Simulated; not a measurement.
# F6KAgCs2, PBE: a self-consistent calculation at fixed positions

Program: an electronic-structure code (development build), plane waves with its own PAW datasets. The cell is strained, with displaced atoms. It was generated, and needn't be a real material.

## Input

Lengths are in Å, energies in eV and positions fractional. Keys for the starting density, mixing and convergence are left out.

```yaml
crystal:
  lattice:
    - [0.029687, 4.574038, 4.704411]
    - [4.715936, -0.034638, 4.768736]
    - [4.740116, 4.662544, -0.058818]
  atoms:
    - { symbol: F, position: [0.794937, 0.240651, 0.19757] }
    - { symbol: F, position: [0.172752, 0.817391, 0.222561] }
    - { symbol: F, position: [0.205005, 0.802107, 0.781213] }
    - { symbol: F, position: [0.748893, 0.22703, 0.804477] }
    - { symbol: F, position: [0.175698, 0.245672, 0.803151] }
    - { symbol: F, position: [0.790388, 0.755965, 0.226293] }
    - { symbol: K, position: [0.506595, 0.487956, 0.518323] }
    - { symbol: Ag, position: [0.987124, 0.977427, 0.023935] }
    - { symbol: Cs, position: [0.247505, 0.237899, 0.240665] }
    - { symbol: Cs, position: [0.755523, 0.744607, 0.712669] }
kpoints:
  mp_grid: { grid: [4, 4, 4], shift: [0.5, 0.0, 0.5] }
magnetization:
  spin_polarized: false
scf:
  occupations: { method: fermi_dirac }
  lower_state_search: "off"
hamiltonian:
  pseudopotentials: { kind: paw }
  xc: pbe
basis:
  ecutwfc: 420
```

## Result

- Free energy: -25323.4065 eV per cell, -2532.3407 eV per atom (its zero depends on the PAW datasets)
- Energy extrapolated to zero smearing: -25323.2904 eV per cell
- Valence electrons: 88
- k-points at the start of the run: 32
- Spin: not polarised

Electrons near each atom are the smooth valence density's integral over a sphere (radii in Å: F 0.96, K 1.40, Ag 1.40, Cs 1.40). The spheres may overlap, only waves up to 11 Å⁻¹ are summed, and the values aren't ionic charges.

| Atom | Electrons |
|---|---|
| F 1 | 6.66 |
| F 2 | 6.76 |
| F 3 | 6.69 |
| F 4 | 6.65 |
| F 5 | 6.65 |
| F 6 | 6.70 |
| K 7 | 7.85 |
| Ag 8 | 18.66 |
| Cs 9 | 6.69 |
| Cs 10 | 6.69 |

Long-wave Fourier components of the smooth valence density, as the integral over the cell of the density times exp(-iG·r), in electrons:

| h k l | d, Å | Re | Im |
|---|---|---|---|
| 0 0 1 | 5.498 | 17.9 | -2.03 |
| 0 1 0 | 5.460 | 15.8 | 0.78 |
| 1 1 1 | 5.407 | 16.6 | 1.78 |
| 1 0 0 | 5.361 | 20.7 | 2.91 |
| 1 1 0 | 4.765 | 24.6 | 1.59 |
| 0 1 1 | 4.713 | 25.1 | -5.94 |
| 1 0 1 | 4.634 | 25.9 | -4.36 |
| 0 1 -1 | 3.366 | 15.8 | 1.44 |
| 1 2 1 | 3.353 | 15.0 | 5.38 |
| 1 0 -1 | 3.348 | 17.2 | 4.86 |
| 1 1 2 | 3.324 | 16.1 | -0.02 |
| 1 -1 0 | 3.285 | 17.1 | -5.80 |
| 2 1 1 | 3.279 | 16.8 | -2.05 |
| 1 1 -1 | 2.886 | 7.61 | 2.23 |

This state isn't known to be the ground state.
